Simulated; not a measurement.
# S2NaCr, r2SCAN with spin-orbit coupling: a self-consistent calculation at fixed positions

Program: an electronic-structure code (development build), plane waves with its own PAW datasets. The cell is a known structure type with other elements put in, at an estimated volume. It was generated, and needn't be a real material.

## Input

Lengths are in Å, energies in eV and positions fractional. Keys for the starting density, mixing and convergence are left out.

```yaml
crystal:
  lattice:
    - [3.339931, 0.0, 0.0]
    - [-1.669966, 2.892465, 0.0]
    - [0.0, -1.928307, 6.511232]
  atoms:
    - { symbol: S, position: [0.276, 0.552, 0.828] }
    - { symbol: S, position: [0.724, 0.448, 0.172] }
    - { symbol: Na, position: [0.5, 0.0, 0.5] }
    - { symbol: Cr, position: [0.0, 0.0, 0.0] }
kpoints:
  mp_grid: { grid: [6, 6, 3], shift: [0.0, 0.5, 0.0] }
magnetization:
  noncollinear: true
  spin_orbit: true
scf:
  occupations: { method: fermi_dirac }
hamiltonian:
  pseudopotentials: { kind: paw_fr }
  xc: r2scan
basis:
  ecutwfc: 500
```

## Result

- Free energy: -6683.5647 eV per cell, -1670.8912 eV per atom (its zero depends on the PAW datasets)
- Energy extrapolated to zero smearing: -6683.4864 eV per cell
- Valence electrons: 35
- k-points at the start of the run: 33
- Spin: spinor wavefunctions, with every site's spin moment under 0.01 μB

Electrons near each atom are the smooth valence density's integral over a sphere (radii in Å: S 1.32, Na 1.40, Cr 1.40). The spheres may overlap, only waves up to 11 Å⁻¹ are summed, and the values aren't ionic charges.

| Atom | Electrons |
|---|---|
| S 1 | 5.72 |
| S 2 | 5.72 |
| Na 3 | 8.30 |
| Cr 4 | 14.32 |

Long-wave Fourier components of the smooth valence density, as its integral over the cell times exp(-iG·r), in electrons:

| h k l | d, Å | Re | Im |
|---|---|---|---|
| 0 0 1 | 6.511 | 9.25 | 0.00 |
| 0 0 2 | 3.256 | 13.2 | 0.00 |
| 0 1 -1 | 2.861 | 1.83 | 0.00 |
| 1 0 0 | 2.861 | 1.83 | 0.00 |
| 1 -1 0 | 2.861 | 1.83 | 0.00 |
| 1 -1 1 | 2.773 | 11.0 | 0.00 |
| 1 0 -1 | 2.773 | 11.0 | 0.00 |
| 0 1 0 | 2.773 | 11.0 | 0.00 |
| 0 1 -2 | 2.489 | 17.2 | 0.00 |
| 1 0 1 | 2.489 | 17.2 | 0.00 |
| 1 -1 -1 | 2.489 | 17.2 | 0.00 |
| 1 0 -2 | 2.325 | -0.35 | 0.00 |
| 1 -1 2 | 2.325 | -0.35 | 0.00 |
| 0 1 1 | 2.325 | -0.34 | 0.00 |

A later search on this cell and these settings reached a state 382 meV per atom lower, so the state above isn't the ground state.
